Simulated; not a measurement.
# Zr4O4S4, r2SCAN: a self-consistent calculation at fixed positions

Program: an electronic-structure code (development build), plane waves with its own PAW datasets. The cell is strained, with displaced atoms. It was generated, and needn't be a real material.

## Input

Lengths are in Å, energies in eV and positions fractional. Keys for the starting density, mixing and convergence are left out.

```yaml
crystal:
  lattice:
    - [5.696015, 0.096412, 0.156617]
    - [0.096412, 5.819672, -0.058011]
    - [0.156617, -0.058011, 5.881032]
  atoms:
    - { symbol: Zr, position: [0.294696, 0.309739, 0.311441] }
    - { symbol: Zr, position: [0.198851, 0.687834, 0.80277] }
    - { symbol: Zr, position: [0.807513, 0.198967, 0.687996] }
    - { symbol: Zr, position: [0.694656, 0.806458, 0.190366] }
    - { symbol: O, position: [0.929148, 0.93431, 0.929627] }
    - { symbol: O, position: [0.574406, 0.072932, 0.43534] }
    - { symbol: O, position: [0.421608, 0.583173, 0.055325] }
    - { symbol: O, position: [0.071139, 0.43414, 0.573677] }
    - { symbol: S, position: [0.581023, 0.570987, 0.576544] }
    - { symbol: S, position: [0.928864, 0.4246, 0.07291] }
    - { symbol: S, position: [0.069351, 0.925286, 0.417663] }
    - { symbol: S, position: [0.43385, 0.073906, 0.920651] }
kpoints:
  mp_grid: { grid: [3, 3, 3], shift: [0.5, 0.5, 0.5] }
magnetization:
  spin_polarized: false
scf:
  occupations: { method: fermi_dirac, width: 0.1253 }
  lower_state_search: "off"
hamiltonian:
  pseudopotentials: { kind: paw }
  xc: r2scan
basis:
  ecutwfc: 500
```

## Result

- Free energy: -22699.3759 eV per cell, -1891.6147 eV per atom (its zero depends on the PAW datasets)
- Energy extrapolated to zero smearing: -22699.3759 eV per cell
- Valence electrons: 96
- k-points at the start of the run: 14
- Spin: not polarised

Electrons near each atom are the smooth valence density's integral over a sphere (radii in Å: Zr 1.40, O 0.95, S 1.32). The spheres may overlap, only waves up to 11 Å⁻¹ are summed, and the values aren't ionic charges.

| Atom | Electrons |
|---|---|
| Zr 1 | 9.89 |
| Zr 2 | 9.99 |
| Zr 3 | 9.94 |
| Zr 4 | 9.91 |
| O 5 | 5.73 |
| O 6 | 5.72 |
| O 7 | 5.71 |
| O 8 | 5.78 |
| S 9 | 5.51 |
| S 10 | 5.50 |
| S 11 | 5.48 |
| S 12 | 5.48 |

Long-wave Fourier components of the smooth valence density, as the integral over the cell of the density times exp(-iG·r), in electrons:

| h k l | d, Å | Re | Im |
|---|---|---|---|
| 0 0 1 | 5.873 | -0.29 | 0.94 |
| 0 1 0 | 5.816 | -0.61 | 0.06 |
| 1 0 0 | 5.687 | 0.71 | 0.01 |
| 1 0 1 | 4.202 | -0.35 | 9.85 |
| 0 1 -1 | 4.177 | -0.03 | 13.6 |
| 1 1 0 | 4.138 | -0.09 | 11.6 |
| 0 1 1 | 4.090 | 0.50 | 11.6 |
| 1 -1 0 | 3.998 | -0.84 | 13.3 |
| 1 0 -1 | 3.979 | -0.49 | -10.2 |
| 1 1 1 | 3.423 | 3.75 | 18.8 |
| 1 -1 1 | 3.390 | 3.90 | -18.2 |
| 1 1 -1 | 3.344 | 4.26 | -19.2 |
| 1 -1 -1 | 3.227 | 4.16 | 18.9 |
| 0 0 2 | 2.937 | 1.29 | 0.05 |

This state isn't known to be the ground state.
